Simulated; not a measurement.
# Sr2N4H8, a composed functional: a self-consistent calculation at fixed positions

Program: an electronic-structure code (development build), plane waves with its own PAW datasets. The cell is disordered. It was generated, and needn't be a real material.

## Input

Lengths are in Å, energies in eV and positions fractional. Keys for the starting density, mixing and convergence are left out.

```yaml
crystal:
  lattice:
    - [6.233267, 1.792057, 0.034502]
    - [0.287181, 5.196122, -0.136421]
    - [-0.280157, -0.734884, 5.861585]
  atoms:
    - { symbol: Sr, position: [0.606666, 0.254483, 0.334768] }
    - { symbol: Sr, position: [0.298948, 0.999513, 0.775069] }
    - { symbol: "N", position: [0.81954, 0.027009, 0.774776] }
    - { symbol: "N", position: [0.83879, 0.642283, 0.867675] }
    - { symbol: "N", position: [0.603024, 0.43049, 0.862075] }
    - { symbol: "N", position: [0.950112, 0.569504, 0.525786] }
    - { symbol: H, position: [0.252953, 0.538008, 0.965551] }
    - { symbol: H, position: [0.984488, 0.702861, 0.228979] }
    - { symbol: H, position: [0.491286, 0.738648, 0.147333] }
    - { symbol: H, position: [0.009802, 0.427383, 0.069224] }
    - { symbol: H, position: [0.770042, 0.647177, 0.227191] }
    - { symbol: H, position: [0.270509, 0.694029, 0.199727] }
    - { symbol: H, position: [0.99295, 0.879252, 0.464178] }
    - { symbol: H, position: [0.141642, 0.06537, 0.228239] }
kpoints:
  mp_grid: { grid: [3, 4, 3], shift: [0.5, 0.0, 0.0] }
magnetization:
  spin_polarized: false
scf:
  occupations: { method: fermi_dirac }
  lower_state_search: "off"
hamiltonian:
  pseudopotentials: { kind: paw }
  xc: { exchange: b88, correlation: lyp }
basis:
  ecutwfc: 420
```

## Result

- Free energy: -8762.3633 eV per cell, -625.8831 eV per atom (its zero depends on the PAW datasets)
- Energy extrapolated to zero smearing: -8762.2746 eV per cell
- Valence electrons: 48
- k-points at the start of the run: 19
- Spin: not polarised

Electrons near each atom are the smooth valence density's integral over a sphere (radii in Å: Sr 1.40, N 1.02, H 0.66). The spheres may overlap, only waves up to 11 Å⁻¹ are summed, and the values aren't ionic charges.

| Atom | Electrons |
|---|---|
| Sr 1 | 7.89 |
| Sr 2 | 7.89 |
| N 3 | 4.25 |
| N 4 | 4.20 |
| N 5 | 4.29 |
| N 6 | 4.23 |
| H 7 | 0.53 |
| H 8 | 0.48 |
| H 9 | 0.54 |
| H 10 | 0.47 |
| H 11 | 0.48 |
| H 12 | 0.50 |
| H 13 | 0.49 |
| H 14 | 0.53 |

Long-wave Fourier components of the smooth valence density, as its integral over the cell times exp(-iG·r), in electrons:

| h k l | d, Å | Re | Im |
|---|---|---|---|
| 1 0 0 | 6.123 | -1.00 | 8.02 |
| 0 0 1 | 5.843 | 1.66 | 8.37 |
| 0 1 0 | 4.871 | -0.89 | -1.19 |
| 1 1 0 | 4.601 | 0.77 | 1.23 |
| 1 0 -1 | 4.284 | -3.05 | -3.59 |
| 1 0 1 | 4.173 | -2.09 | 1.72 |
| 0 1 -1 | 4.020 | 2.72 | -2.51 |
| 1 1 -1 | 3.907 | -4.70 | -1.40 |
| 0 1 1 | 3.514 | -3.86 | 6.66 |
| 1 1 1 | 3.380 | 6.31 | -6.71 |
| 1 -1 0 | 3.326 | -3.09 | -14.1 |
| 2 1 0 | 3.077 | -17.2 | 3.08 |
| 2 0 0 | 3.062 | -2.22 | 1.88 |
| 1 -1 1 | 2.993 | 6.54 | 4.62 |

This state isn't known to be the ground state.
